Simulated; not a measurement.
# Ni2P2Tm, PBE +U: a self-consistent calculation at fixed positions

Program: an electronic-structure code (development build), plane waves with its own PAW datasets. The cell matches entry 1538584 of the Crystallography Open Database, at 0.980 times its volume per atom.

## Input

Lengths are in Å, energies in eV and positions fractional. Keys for the starting density, mixing and convergence are left out.

```yaml
crystal:
  lattice:
    - [-1.89856823, 1.89856823, 4.62350777]
    - [1.89856823, -1.89856823, 4.62350777]
    - [1.89856823, 1.89856823, -4.62350777]
  atoms:
    - { symbol: Ni, position: [0.75, 0.25, 0.5] }
    - { symbol: Ni, position: [0.25, 0.75, 0.5] }
    - { symbol: P, position: [0.375, 0.375, 0.0] }
    - { symbol: P, position: [0.625, 0.625, 0.0] }
    - { symbol: Tm, position: [0.0, 0.0, 0.0] }
kpoints:
  mp_grid: { grid: [5, 5, 7], shift: [0.0, 0.0, 0.0] }
magnetization:
  spin_polarized: true
scf:
  occupations: { method: fermi_dirac }
hamiltonian:
  pseudopotentials: { kind: paw }
  xc: pbe
  hubbard:
    projectors: all-electron-ortho-atomic
    sites:
      - { species: Ni, l: d, u_eff: 2.24 }
      - { species: Tm, l: f, u_eff: 6.88 }
basis:
  ecutwfc: 420
```

## Result

- Free energy: -26103.9852 eV per cell, -5220.7970 eV per atom (its zero depends on the PAW datasets)
- Energy extrapolated to zero smearing: -26103.9531 eV per cell
- Valence electrons: 69
- k-points at the start of the run: 88 (the crystal's symmetry wasn't imposed)
- Spin: collinear
- Total spin moment of the cell: about 1.0 μB

Electrons near each atom are the smooth valence density's integral over a sphere (radii in Å: Ni 1.38, P 1.39, Tm 1.40). The spheres may overlap, only waves up to 11 Å⁻¹ are summed, and the values aren't ionic charges. The spin moments are the program's own, from other spheres that don't overlap.

| Atom | Electrons | Spin moment, μB |
|---|---|---|
| Ni 1 | 18.43 | 0.00 |
| Ni 2 | 18.43 | 0.00 |
| P 3 | 5.20 | 0.00 |
| P 4 | 5.20 | 0.00 |
| Tm 5 | 21.17 | 1.05 |

Long-wave Fourier components of the smooth valence density, as its integral over the cell times exp(-iG·r), in electrons:

| h k l | d, Å | Re | Im |
|---|---|---|---|
| 1 1 -1 | 4.623 | -12.5 | 0.00 |
| 0 1 0 | 3.513 | 13.9 | 0.00 |
| 0 1 -1 | 3.513 | 13.9 | 0.00 |
| 1 0 0 | 3.513 | 13.9 | 0.00 |
| 1 0 -1 | 3.513 | 13.9 | 0.00 |
| 0 0 1 | 2.685 | -8.34 | 0.00 |
| 1 -1 0 | 2.685 | -8.34 | 0.00 |
| 2 1 -2 | 2.393 | 15.0 | 0.00 |
| 1 2 -2 | 2.393 | 15.0 | 0.00 |
| 1 2 -1 | 2.393 | 15.0 | 0.00 |
| 2 1 -1 | 2.393 | 15.0 | 0.00 |
| 0 2 -1 | 2.322 | 36.9 | 0.00 |
| 1 1 0 | 2.322 | 36.9 | 0.00 |
| 1 1 -2 | 2.322 | 36.9 | 0.00 |

This state isn't known to be the ground state. An open f shell has many self-consistent states, and a run often ends in a higher one.
